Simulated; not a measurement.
# Be14Se14, a composed functional: a self-consistent calculation at fixed positions

Program: an electronic-structure code (development build), plane waves with its own PAW datasets. The cell is a slab in vacuum. It was generated, and needn't be a real material.

## Input

Lengths are in Å, energies in eV and positions fractional. Keys for the starting density, mixing and convergence are left out.

```yaml
crystal:
  lattice:
    - [3.535011, 0.0, 0.0]
    - [0.080002, -5.041237, 0.0]
    - [0.0, 0.0, 39.90352776]
  atoms:
    - { symbol: Be, position: [0.261114, 0.256108, 0.21754533] }
    - { symbol: Be, position: [0.70319, 0.745115, 0.26198439] }
    - { symbol: Be, position: [0.171443, 0.245261, 0.29967939] }
    - { symbol: Be, position: [0.691574, 0.726896, 0.34913693] }
    - { symbol: Be, position: [0.17881, 0.235658, 0.38761605] }
    - { symbol: Be, position: [0.702746, 0.730934, 0.43211455] }
    - { symbol: Be, position: [0.164168, 0.225564, 0.47670833] }
    - { symbol: Be, position: [0.623481, 0.740666, 0.52365969] }
    - { symbol: Be, position: [0.13119, 0.245106, 0.56418606] }
    - { symbol: Be, position: [0.648855, 0.75098, 0.60700619] }
    - { symbol: Be, position: [0.122028, 0.257221, 0.65402836] }
    - { symbol: Be, position: [0.585317, 0.725373, 0.69469022] }
    - { symbol: Be, position: [0.077954, 0.239616, 0.74008472] }
    - { symbol: Be, position: [0.56481, 0.718133, 0.78486644] }
    - { symbol: Se, position: [0.737018, 0.489118, 0.21301375] }
    - { symbol: Se, position: [0.217918, 0.01958, 0.25629806] }
    - { symbol: Se, position: [0.728078, 0.481769, 0.3009775] }
    - { symbol: Se, position: [0.191431, 0.986957, 0.34530467] }
    - { symbol: Se, position: [0.681171, 0.5104, 0.39165287] }
    - { symbol: Se, position: [0.227097, 0.986641, 0.43335409] }
    - { symbol: Se, position: [0.654446, 0.521247, 0.47423012] }
    - { symbol: Se, position: [0.151302, 0.999457, 0.52418942] }
    - { symbol: Se, position: [0.610647, 0.486075, 0.56360388] }
    - { symbol: Se, position: [0.075926, 0.985663, 0.60961553] }
    - { symbol: Se, position: [0.604747, 0.481148, 0.65220139] }
    - { symbol: Se, position: [0.123867, 0.976444, 0.69208002] }
    - { symbol: Se, position: [0.580739, 0.458729, 0.74050781] }
    - { symbol: Se, position: [0.082724, 0.999721, 0.78698625] }
kpoints:
  mp_grid: { grid: [5, 4, 1], shift: [0.0, 0.5, 0.0] }
magnetization:
  spin_polarized: false
scf:
  occupations: { method: fermi_dirac, width: 0.02 }
  lower_state_search: "off"
hamiltonian:
  pseudopotentials: { kind: paw }
  xc: { exchange: r2scan, correlation: pbesol }
efield:
  axis: 3
  dipole_correction: true
  amplitude: 0.106
basis:
  ecutwfc: 500
```

## Result

- Free energy: -78113.4317 eV per cell, -2789.7654 eV per atom (its zero depends on the PAW datasets)
- Energy extrapolated to zero smearing: -78113.4317 eV per cell
- Valence electrons: 252
- k-points at the start of the run: 10
- Spin: not polarised

Electrons near each atom are the smooth valence density's integral over a sphere (radii in Å: Be 1.31, Se 1.40). The spheres may overlap, only waves up to 11 Å⁻¹ are summed, and the values aren't ionic charges.

| Atom | Electrons |
|---|---|
| Be 1 | 2.41 |
| Be 2 | 2.20 |
| Be 3 | 2.60 |
| Be 4 | 2.39 |
| Be 5 | 2.24 |
| Be 6 | 2.91 |
| Be 7 | 2.11 |
| Be 8 | 2.40 |
| Be 9 | 2.56 |
| Be 10 | 2.46 |
| Be 11 | 2.58 |
| Be 12 | 2.39 |
| Be 13 | 2.36 |
| Be 14 | 1.75 |
| Se 15 | 15.30 |
| Se 16 | 15.52 |
| Se 17 | 15.52 |
| Se 18 | 15.43 |
| Se 19 | 15.56 |
| Se 20 | 15.45 |
| Se 21 | 15.43 |
| Se 22 | 15.49 |
| Se 23 | 15.52 |
| Se 24 | 15.48 |
| Se 25 | 15.50 |
| Se 26 | 15.45 |
| Se 27 | 15.46 |
| Se 28 | 15.22 |

Long-wave Fourier components of the smooth valence density, as its integral over the cell times exp(-iG·r), in electrons:

| h k l | d, Å | Re | Im |
|---|---|---|---|
| 0 0 1 | 39.904 | -122 | -0.84 |
| 0 0 2 | 19.952 | -42.0 | -1.15 |
| 0 0 3 | 13.301 | 20.1 | 1.86 |
| 0 0 4 | 9.976 | 29.3 | 1.73 |
| 0 0 5 | 7.981 | 9.24 | -4.19 |
| 0 0 6 | 6.651 | -18.0 | 0.68 |
| 0 0 7 | 5.700 | -13.9 | 4.31 |
| 0 1 0 | 5.041 | 0.10 | -2.25 |
| 0 1 1 | 5.002 | -0.30 | 10.6 |
| 0 1 -1 | 5.002 | 0.18 | -17.4 |
| 0 0 8 | 4.988 | -2.72 | -4.86 |
| 0 1 2 | 4.888 | -3.72 | 16.4 |
| 0 1 -2 | 4.888 | 3.51 | 0.04 |
| 0 1 3 | 4.714 | 5.67 | -5.08 |

This state isn't known to be the ground state.
